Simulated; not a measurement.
# Y2Zn6Ag2Ba2, PBE: a self-consistent calculation at fixed positions

Program: an electronic-structure code (development build), plane waves with its own PAW datasets. The cell is a known structure type with other elements put in, at an estimated volume. It was generated, and needn't be a real material.

## Input

Lengths are in Å, energies in eV and positions fractional. Keys for the starting density, mixing and convergence are left out.

```yaml
crystal:
  lattice:
    - [3.909655, 0.0, 0.0]
    - [1.954828, -6.469977, 0.0]
    - [0.0, 0.0, -9.809647]
  atoms:
    - { symbol: "Y", position: [0.0, 0.0, 0.0] }
    - { symbol: "Y", position: [0.0, 0.0, 0.5] }
    - { symbol: Zn, position: [0.63717, 0.72566, 0.95087] }
    - { symbol: Zn, position: [0.36283, 0.27434, 0.45087] }
    - { symbol: Zn, position: [0.36283, 0.27434, 0.04913] }
    - { symbol: Zn, position: [0.63717, 0.72566, 0.54913] }
    - { symbol: Ag, position: [0.53155, 0.9369, 0.75] }
    - { symbol: Ag, position: [0.46845, 0.0631, 0.25] }
    - { symbol: Zn, position: [0.0787, 0.8426, 0.25] }
    - { symbol: Zn, position: [0.9213, 0.1574, 0.75] }
    - { symbol: Ba, position: [0.24967, 0.50066, 0.75] }
    - { symbol: Ba, position: [0.75033, 0.49934, 0.25] }
kpoints:
  mp_grid: { grid: [5, 3, 2], shift: [0.5, 0.0, 0.0] }
magnetization:
  spin_polarized: false
scf:
  occupations: { method: fermi_dirac, width: 0.0208 }
  lower_state_search: "off"
hamiltonian:
  pseudopotentials: { kind: paw }
  xc: pbe
basis:
  ecutwfc: 420
```

## Result

- Free energy: -54688.1082 eV per cell, -4557.3424 eV per atom (its zero depends on the PAW datasets)
- Energy extrapolated to zero smearing: -54688.0993 eV per cell
- Valence electrons: 152
- k-points at the start of the run: 16
- Spin: not polarised

Electrons near each atom are the smooth valence density's integral over a sphere (radii in Å: Y 1.40, Zn 1.40, Ag 1.40, Ba 1.40). The spheres may overlap, only waves up to 11 Å⁻¹ are summed, and the values aren't ionic charges.

| Atom | Electrons |
|---|---|
| Y 1 | 9.15 |
| Y 2 | 9.15 |
| Zn 3 | 11.41 |
| Zn 4 | 11.41 |
| Zn 5 | 11.41 |
| Zn 6 | 11.41 |
| Ag 7 | 18.45 |
| Ag 8 | 18.45 |
| Zn 9 | 11.61 |
| Zn 10 | 11.61 |
| Ba 11 | 7.51 |
| Ba 12 | 7.51 |

Long-wave Fourier components of the smooth valence density, as its integral over the cell times exp(-iG·r), in electrons:

| h k l | d, Å | Re | Im |
|---|---|---|---|
| 0 1 0 | 6.470 | 40.1 | 0.00 |
| 0 1 1 | 5.401 | -7.77 | 0.00 |
| 0 1 -1 | 5.401 | 7.77 | 0.00 |
| 0 0 2 | 4.905 | -15.9 | 0.00 |
| 0 1 2 | 3.909 | -18.7 | 0.00 |
| 0 1 -2 | 3.909 | -18.7 | 0.00 |
| 1 0 0 | 3.743 | -23.1 | 0.00 |
| 1 1 0 | 3.743 | -23.1 | 0.00 |
| 1 0 1 | 3.497 | -13.7 | 0.00 |
| 1 0 -1 | 3.497 | 13.7 | 0.00 |
| 1 1 1 | 3.497 | 13.7 | 0.00 |
| 1 1 -1 | 3.497 | -13.7 | 0.00 |
| 0 2 0 | 3.235 | -2.74 | 0.00 |
| 0 2 1 | 3.072 | 0.49 | 0.00 |

This state isn't known to be the ground state.
